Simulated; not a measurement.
# P3Si2Mg2, r2SCAN: a self-consistent calculation at fixed positions

Program: an electronic-structure code (development build), plane waves with its own PAW datasets. The cell is a crystal's, with a point defect. It was generated, and needn't be a real material.

## Input

Lengths are in Å, energies in eV and positions fractional. Keys for the starting density, mixing and convergence are left out.

```yaml
crystal:
  lattice:
    - [0.042454, 5.794567, -0.112958]
    - [5.996481, 0.042454, -0.125252]
    - [3.129848, 3.018057, -4.906188]
  atoms:
    - { symbol: P, position: [0.67341, 0.107658, 0.263807] }
    - { symbol: P, position: [0.86306, 0.926048, 0.729706] }
    - { symbol: P, position: [0.1058, 0.642163, 0.251119] }
    - { symbol: Si, position: [0.983884, 0.986945, 0.012179] }
    - { symbol: Si, position: [0.754639, 0.295896, 0.530369] }
    - { symbol: Mg, position: [0.286125, 0.785965, 0.465988] }
    - { symbol: Mg, position: [0.515854, 0.511415, 0.997924] }
kpoints:
  mp_grid: { grid: [4, 4, 4], shift: [0.5, 0.5, 0.5] }
magnetization:
  spin_polarized: false
scf:
  occupations: { method: fermi_dirac }
  lower_state_search: "off"
hamiltonian:
  pseudopotentials: { kind: paw }
  xc: r2scan
basis:
  ecutwfc: 500
```

## Result

- Free energy: -7408.0958 eV per cell, -1058.2994 eV per atom (its zero depends on the PAW datasets)
- Energy extrapolated to zero smearing: -7408.0497 eV per cell
- Valence electrons: 43
- k-points at the start of the run: 32
- Spin: not polarised

Electrons near each atom are the smooth valence density's integral over a sphere (radii in Å: P 1.39, Si 1.40, Mg 1.40). The spheres may overlap, only waves up to 11 Å⁻¹ are summed, and the values aren't ionic charges.

| Atom | Electrons |
|---|---|
| P 1 | 4.64 |
| P 2 | 4.67 |
| P 3 | 4.84 |
| Si 4 | 3.39 |
| Si 5 | 3.37 |
| Mg 6 | 8.99 |
| Mg 7 | 8.92 |

Long-wave Fourier components of the smooth valence density, as its integral over the cell times exp(-iG·r), in electrons:

| h k l | d, Å | Re | Im |
|---|---|---|---|
| 0 1 1 | 5.180 | -6.52 | -3.03 |
| 1 0 1 | 5.043 | -8.26 | 7.37 |
| 0 1 0 | 4.981 | -0.94 | 8.74 |
| 1 0 0 | 4.868 | -4.45 | -1.10 |
| 0 0 1 | 4.781 | -0.56 | -4.78 |
| 1 1 1 | 4.191 | 3.35 | 1.27 |
| 1 -1 0 | 4.137 | -2.84 | 0.87 |
| 1 1 2 | 3.248 | 16.1 | -8.56 |
| 1 -1 -1 | 3.131 | 16.5 | -6.96 |
| 1 -1 1 | 3.126 | 16.1 | 7.18 |
| 1 1 0 | 3.063 | 16.0 | 1.05 |
| 0 2 1 | 2.996 | 10.3 | -2.49 |
| 2 0 1 | 2.895 | 10.7 | -2.87 |
| 0 1 2 | 2.866 | -9.44 | 5.39 |

This state isn't known to be the ground state.
